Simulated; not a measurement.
# Ag2Mg2Sb2, r2SCAN: a self-consistent calculation at fixed positions

Program: an electronic-structure code (development build), plane waves with its own PAW datasets. The cell is strained, with displaced atoms. It was generated, and needn't be a real material.

## Input

Lengths are in Å, energies in eV and positions fractional. Keys for the starting density, mixing and convergence are left out.

```yaml
crystal:
  lattice:
    - [-3.060772, 6.486716, 3.413814]
    - [3.21069, 0.077403, 3.408925]
    - [3.310858, 3.379784, -0.022765]
  atoms:
    - { symbol: Ag, position: [0.094039, 0.400592, 0.222718] }
    - { symbol: Ag, position: [0.62507, 0.918734, 0.180086] }
    - { symbol: Mg, position: [0.227677, 0.754579, 0.537318] }
    - { symbol: Mg, position: [0.774627, 0.303564, 0.481388] }
    - { symbol: Sb, position: [0.032383, 0.094949, 0.89471] }
    - { symbol: Sb, position: [0.461811, 0.561567, 0.939958] }
kpoints:
  mp_grid: { grid: [3, 5, 5], shift: [0.5, 0.0, 0.5] }
magnetization:
  spin_polarized: false
scf:
  occupations: { method: fermi_dirac, width: 0.0151 }
  lower_state_search: "off"
hamiltonian:
  pseudopotentials: { kind: paw }
  xc: r2scan
basis:
  ecutwfc: 500
```

## Result

- Free energy: -32059.3662 eV per cell, -5343.2277 eV per atom (its zero depends on the PAW datasets)
- Energy extrapolated to zero smearing: -32059.3659 eV per cell
- Valence electrons: 88
- k-points at the start of the run: 38
- Spin: not polarised

Electrons near each atom are the smooth valence density's integral over a sphere (radii in Å: Ag 1.40, Mg 1.40, Sb 1.40). The spheres may overlap, only waves up to 11 Å⁻¹ are summed, and the values aren't ionic charges.

| Atom | Electrons |
|---|---|
| Ag 1 | 18.33 |
| Ag 2 | 18.04 |
| Mg 3 | 8.85 |
| Mg 4 | 8.86 |
| Sb 5 | 13.21 |
| Sb 6 | 13.11 |

Long-wave Fourier components of the smooth valence density, as the integral over the cell of the density times exp(-iG·r), in electrons:

| h k l | d, Å | Re | Im |
|---|---|---|---|
| 1 0 0 | 7.503 | 4.91 | -3.31 |
| 0 1 0 | 4.064 | -2.56 | -3.02 |
| 1 0 1 | 4.042 | 0.36 | -1.08 |
| 0 1 1 | 3.959 | 1.13 | 2.65 |
| 0 0 1 | 3.908 | 12.0 | -16.4 |
| 1 1 1 | 3.874 | 0.64 | 33.8 |
| 2 0 0 | 3.752 | 9.72 | -26.9 |
| 1 -1 0 | 3.748 | -5.95 | 35.0 |
| 1 1 0 | 3.421 | 3.49 | -7.93 |
| 2 0 1 | 3.289 | 6.40 | -4.40 |
| 1 -1 -1 | 3.220 | 5.91 | 2.92 |
| 2 1 1 | 3.086 | -5.94 | -4.69 |
| 1 0 -1 | 3.082 | -10.9 | -0.92 |
| 2 -1 0 | 2.919 | -2.21 | -3.99 |

This state isn't known to be the ground state.
